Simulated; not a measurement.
# Au4Ho7, PBE: a self-consistent calculation at fixed positions

Program: an electronic-structure code (development build), plane waves with its own PAW datasets. The cell is a crystal's, with a point defect. It was generated, and needn't be a real material.

## Input

Lengths are in Å, energies in eV and positions fractional. Keys for the starting density, mixing and convergence are left out.

```yaml
crystal:
  lattice:
    - [7.06057, 0.100782, 0.08744]
    - [0.069874, 5.113793, 0.084533]
    - [0.109475, 0.152649, 8.824462]
  atoms:
    - { symbol: Au, position: [0.210148, 0.207382, 0.365907] }
    - { symbol: Au, position: [0.255325, 0.723005, 0.907343] }
    - { symbol: Au, position: [0.737455, 0.233575, 0.107892] }
    - { symbol: Au, position: [0.770178, 0.75631, 0.589476] }
    - { symbol: Ho, position: [0.152152, 0.227131, 0.079627] }
    - { symbol: Ho, position: [0.369198, 0.705083, 0.578569] }
    - { symbol: Ho, position: [0.649727, 0.234587, 0.416471] }
    - { symbol: Ho, position: [0.839036, 0.777331, 0.930038] }
    - { symbol: Ho, position: [0.500018, 0.775119, 0.206337] }
    - { symbol: Ho, position: [0.516742, 0.230877, 0.843997] }
    - { symbol: Ho, position: [0.007819, 0.785832, 0.322511] }
kpoints:
  mp_grid: { grid: [3, 4, 2], shift: [0.5, 0.0, 0.0] }
magnetization:
  spin_polarized: false
scf:
  occupations: { method: fermi_dirac }
  lower_state_search: "off"
hamiltonian:
  pseudopotentials: { kind: paw }
  xc: pbe
basis:
  ecutwfc: 420
```

## Result

- Free energy: -131821.2132 eV per cell, -11983.7467 eV per atom (its zero depends on the PAW datasets)
- Energy extrapolated to zero smearing: -131818.8299 eV per cell
- Valence electrons: 223
- k-points at the start of the run: 14
- Spin: not polarised

Electrons near each atom are the smooth valence density's integral over a sphere (radii in Å: Au 1.40, Ho 1.40). The spheres may overlap, only waves up to 11 Å⁻¹ are summed, and the values aren't ionic charges.

| Atom | Electrons |
|---|---|
| Au 1 | 17.97 |
| Au 2 | 17.87 |
| Au 3 | 17.98 |
| Au 4 | 17.86 |
| Ho 5 | 19.12 |
| Ho 6 | 18.96 |
| Ho 7 | 19.01 |
| Ho 8 | 18.97 |
| Ho 9 | 18.96 |
| Ho 10 | 18.97 |
| Ho 11 | 19.04 |

Long-wave Fourier components of the smooth valence density, as its integral over the cell times exp(-iG·r), in electrons:

| h k l | d, Å | Re | Im |
|---|---|---|---|
| 0 0 1 | 8.819 | 10.2 | -27.1 |
| 1 0 0 | 7.057 | -17.4 | 3.45 |
| 1 0 1 | 5.576 | 5.40 | -19.3 |
| 1 0 -1 | 5.446 | 12.6 | 13.6 |
| 0 1 0 | 5.110 | 15.0 | 16.7 |
| 0 1 1 | 4.487 | -19.8 | -26.0 |
| 0 0 2 | 4.409 | 20.2 | 19.6 |
| 0 1 -1 | 4.359 | 26.4 | -1.33 |
| 1 1 0 | 4.194 | 6.09 | 18.7 |
| 1 -1 0 | 4.086 | 4.12 | -6.89 |
| 1 1 1 | 3.850 | -24.6 | 1.78 |
| 1 0 2 | 3.781 | 19.2 | 14.6 |
| 1 1 -1 | 3.728 | 17.4 | 1.10 |
| 1 -1 -1 | 3.726 | -11.3 | 4.46 |

This state isn't known to be the ground state.
